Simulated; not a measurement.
# Ru2NiTmB2, PBE: a self-consistent calculation at fixed positions

Program: an electronic-structure code (development build), plane waves with its own PAW datasets. The cell is a crystal's, with a point defect. It was generated, and needn't be a real material.

## Input

Lengths are in Å, energies in eV and positions fractional. Keys for the starting density, mixing and convergence are left out.

```yaml
crystal:
  lattice:
    - [2.689086, 4.67833, 0.001735]
    - [-2.698859, 4.683973, 0.00805]
    - [-0.003483, 0.003116, 2.970973]
  atoms:
    - { symbol: Ru, position: [0.493244, 0.517882, 0.492923] }
    - { symbol: Ni, position: [0.517601, 0.007526, 0.489278] }
    - { symbol: Ru, position: [0.995731, 0.501338, 0.497446] }
    - { symbol: Tm, position: [0.003753, 0.000784, 0.988457] }
    - { symbol: B, position: [0.328819, 0.341186, 0.99785] }
    - { symbol: B, position: [0.661254, 0.680148, 0.00623] }
kpoints:
  mp_grid: { grid: [4, 4, 6], shift: [0.5, 0.5, 0.5] }
magnetization:
  spin_polarized: true
scf:
  occupations: { method: fermi_dirac }
hamiltonian:
  pseudopotentials: { kind: paw }
  xc: pbe
basis:
  ecutwfc: 420
```

## Result

- Free energy: -30823.0802 eV per cell, -5137.1800 eV per atom (its zero depends on the PAW datasets)
- Energy extrapolated to zero smearing: -30822.9453 eV per cell
- Valence electrons: 79
- k-points at the start of the run: 48
- Spin: collinear
- Total spin moment of the cell: about 1.6 μB

Electrons near each atom are the smooth valence density's integral over a sphere (radii in Å: Ru 1.40, Ni 1.38, Tm 1.40, B 1.15). The spheres may overlap, only waves up to 11 Å⁻¹ are summed, and the values aren't ionic charges. The spin moments are the program's own, from other spheres that don't overlap.

| Atom | Electrons | Spin moment, μB |
|---|---|---|
| Ru 1 | 15.58 | 0.04 |
| Ni 2 | 18.04 | 0.01 |
| Ru 3 | 15.60 | 0.04 |
| Tm 4 | 20.97 | 1.48 |
| B 5 | 3.07 | -0.01 |
| B 6 | 3.13 | -0.01 |

Long-wave Fourier components of the smooth valence density, as its integral over the cell times exp(-iG·r), in electrons:

| h k l | d, Å | Re | Im |
|---|---|---|---|
| 1 1 0 | 4.681 | 1.23 | 0.89 |
| 0 1 0 | 4.674 | 7.28 | 0.86 |
| 1 0 0 | 4.666 | 1.21 | 1.03 |
| 0 0 1 | 2.971 | -14.3 | -0.41 |
| 1 2 0 | 2.703 | 4.36 | 3.58 |
| 2 1 0 | 2.698 | 11.9 | -4.33 |
| 1 -1 0 | 2.694 | 3.86 | 1.78 |
| 0 1 1 | 2.511 | 16.7 | 0.29 |
| 1 1 1 | 2.511 | 25.2 | 0.03 |
| 1 0 -1 | 2.507 | 25.0 | -3.68 |
| 1 1 -1 | 2.506 | 25.0 | -3.22 |
| 1 0 1 | 2.505 | 25.3 | 0.50 |
| 0 1 -1 | 2.504 | 16.5 | -1.06 |
| 2 2 0 | 2.341 | 38.1 | -5.11 |

This state isn't known to be the ground state. An open f shell has many self-consistent states, and a run often ends in a higher one.
